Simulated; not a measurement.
# Se4Fe2, PBE: a self-consistent calculation at fixed positions

Program: an electronic-structure code (development build), plane waves with its own PAW datasets. The cell is a known structure type with other elements put in, then strained and with its atoms displaced. It was generated, and needn't be a real material.

## Input

Lengths are in Å, energies in eV and positions fractional. Keys for the starting density, mixing and convergence are left out.

```yaml
crystal:
  lattice:
    - [3.968537, 0.108593, -0.026348]
    - [0.108593, 3.715903, -0.04258]
    - [-0.053756, -0.086873, 7.806301]
  atoms:
    - { symbol: Se, position: [0.964292, 0.979964, 0.0019] }
    - { symbol: Se, position: [0.48934, 0.482745, 0.009411] }
    - { symbol: Se, position: [0.458958, 0.028285, 0.646169] }
    - { symbol: Se, position: [0.005105, 0.503378, 0.39669] }
    - { symbol: Fe, position: [0.462851, 0.953239, 0.264875] }
    - { symbol: Fe, position: [0.043943, 0.475696, 0.719929] }
kpoints:
  mp_grid: { grid: [5, 5, 3], shift: [0.0, 0.5, 0.0] }
magnetization:
  spin_polarized: false
scf:
  occupations: { method: fermi_dirac }
  lower_state_search: "off"
hamiltonian:
  pseudopotentials: { kind: paw }
  xc: pbe
basis:
  ecutwfc: 420
```

## Result

- Free energy: -30834.0959 eV per cell, -5139.0160 eV per atom (its zero depends on the PAW datasets)
- Energy extrapolated to zero smearing: -30833.9442 eV per cell
- Valence electrons: 96
- k-points at the start of the run: 38
- Spin: not polarised

Electrons near each atom are the smooth valence density's integral over a sphere (radii in Å: Se 1.40, Fe 1.40). The spheres may overlap, only waves up to 11 Å⁻¹ are summed, and the values aren't ionic charges.

| Atom | Electrons |
|---|---|
| Se 1 | 14.92 |
| Se 2 | 14.95 |
| Se 3 | 14.88 |
| Se 4 | 14.80 |
| Fe 5 | 15.13 |
| Fe 6 | 15.37 |

Long-wave Fourier components of the smooth valence density, as its integral over the cell times exp(-iG·r), in electrons:

| h k l | d, Å | Re | Im |
|---|---|---|---|
| 0 0 1 | 7.804 | 4.54 | 1.57 |
| 1 0 0 | 3.963 | -0.01 | -8.27 |
| 0 0 2 | 3.902 | 0.18 | -4.19 |
| 0 1 0 | 3.711 | -0.62 | 0.05 |
| 1 0 -1 | 3.552 | -6.56 | -3.00 |
| 1 0 1 | 3.516 | -1.20 | 12.8 |
| 0 1 -1 | 3.380 | -3.61 | 7.96 |
| 0 1 1 | 3.323 | 10.5 | -5.36 |
| 1 0 -2 | 2.798 | 8.85 | -7.12 |
| 1 1 0 | 2.788 | -21.0 | 0.89 |
| 1 0 2 | 2.763 | 2.98 | 22.1 |
| 0 1 -2 | 2.719 | -2.29 | 11.8 |
| 0 1 2 | 2.660 | -8.62 | -13.2 |
| 1 1 -1 | 2.647 | 41.3 | 9.24 |

This state isn't known to be the ground state.
